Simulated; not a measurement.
# Ag6Sb2Li4Se4, r2SCAN: a self-consistent calculation at fixed positions

Program: an electronic-structure code (development build), plane waves with its own PAW datasets. The cell is a stack of two films. It was generated, and needn't be a real material.

## Input

Lengths are in Å, energies in eV and positions fractional. Keys for the starting density, mixing and convergence are left out.

```yaml
crystal:
  lattice:
    - [4.369784, 0.016016, 0.002609]
    - [2.171022, -3.799131, 0.134998]
    - [0.012782, -0.756289, 20.819337]
  atoms:
    - { symbol: Ag, position: [0.988616, 0.617656, 0.119397] }
    - { symbol: Ag, position: [0.302511, 0.962992, 0.311365] }
    - { symbol: Sb, position: [0.319522, 0.944198, 0.168059] }
    - { symbol: Sb, position: [0.664755, 0.275595, 0.359327] }
    - { symbol: Li, position: [0.31035, 0.959033, 0.023166] }
    - { symbol: Li, position: [0.647205, 0.283658, 0.215584] }
    - { symbol: Li, position: [0.646618, 0.282746, 0.074423] }
    - { symbol: Li, position: [0.993097, 0.609052, 0.267057] }
    - { symbol: Ag, position: [0.941874, 0.151844, 0.454916] }
    - { symbol: Ag, position: [0.281977, 0.479111, 0.597277] }
    - { symbol: Ag, position: [0.617541, 0.804511, 0.742705] }
    - { symbol: Ag, position: [0.952256, 0.147153, 0.886638] }
    - { symbol: Se, position: [0.279052, 0.488877, 0.491229] }
    - { symbol: Se, position: [0.607829, 0.819057, 0.635384] }
    - { symbol: Se, position: [0.942477, 0.143809, 0.77698] }
    - { symbol: Se, position: [0.290442, 0.479178, 0.92424] }
kpoints:
  mp_grid: { grid: [5, 5, 1], shift: [0.0, 0.5, 0.5] }
magnetization:
  spin_polarized: false
scf:
  occupations: { method: fermi_dirac, width: 0.0249 }
  lower_state_search: "off"
hamiltonian:
  pseudopotentials: { kind: paw }
  xc: r2scan
basis:
  ecutwfc: 500
```

## Result

- Free energy: -81354.5910 eV per cell, -5084.6619 eV per atom (its zero depends on the PAW datasets)
- Energy extrapolated to zero smearing: -81354.5830 eV per cell
- Valence electrons: 220
- k-points at the start of the run: 13
- Spin: not polarised

Electrons near each atom are the smooth valence density's integral over a sphere (radii in Å: Ag 1.40, Sb 1.40, Li 1.40, Se 1.40). The spheres may overlap, only waves up to 11 Å⁻¹ are summed, and the values aren't ionic charges.

| Atom | Electrons |
|---|---|
| Ag 1 | 18.21 |
| Ag 2 | 18.23 |
| Sb 3 | 13.29 |
| Sb 4 | 13.42 |
| Li 5 | 2.44 |
| Li 6 | 2.82 |
| Li 7 | 2.64 |
| Li 8 | 2.72 |
| Ag 9 | 18.36 |
| Ag 10 | 18.25 |
| Ag 11 | 18.24 |
| Ag 12 | 18.19 |
| Se 13 | 15.27 |
| Se 14 | 15.19 |
| Se 15 | 15.15 |
| Se 16 | 14.94 |

Long-wave Fourier components of the smooth valence density, as its integral over the cell times exp(-iG·r), in electrons:

| h k l | d, Å | Re | Im |
|---|---|---|---|
| 0 0 1 | 20.780 | -19.2 | 8.45 |
| 0 0 2 | 10.390 | -9.05 | 5.81 |
| 0 0 3 | 6.927 | -15.9 | -2.83 |
| 0 0 4 | 5.195 | -26.7 | 7.83 |
| 0 0 5 | 4.156 | -27.6 | 25.5 |
| 1 0 0 | 3.800 | 9.21 | -18.8 |
| 0 1 0 | 3.800 | 6.94 | -8.42 |
| 0 1 1 | 3.786 | 0.70 | 1.61 |
| 1 1 0 | 3.776 | 12.3 | -7.24 |
| 1 0 -1 | 3.761 | 38.7 | 3.83 |
| 1 1 1 | 3.740 | -10.2 | -9.36 |
| 1 0 1 | 3.716 | -0.12 | 0.01 |
| 0 1 -1 | 3.691 | 6.62 | 10.8 |
| 1 1 -1 | 3.691 | -2.30 | -1.85 |

This state isn't known to be the ground state.
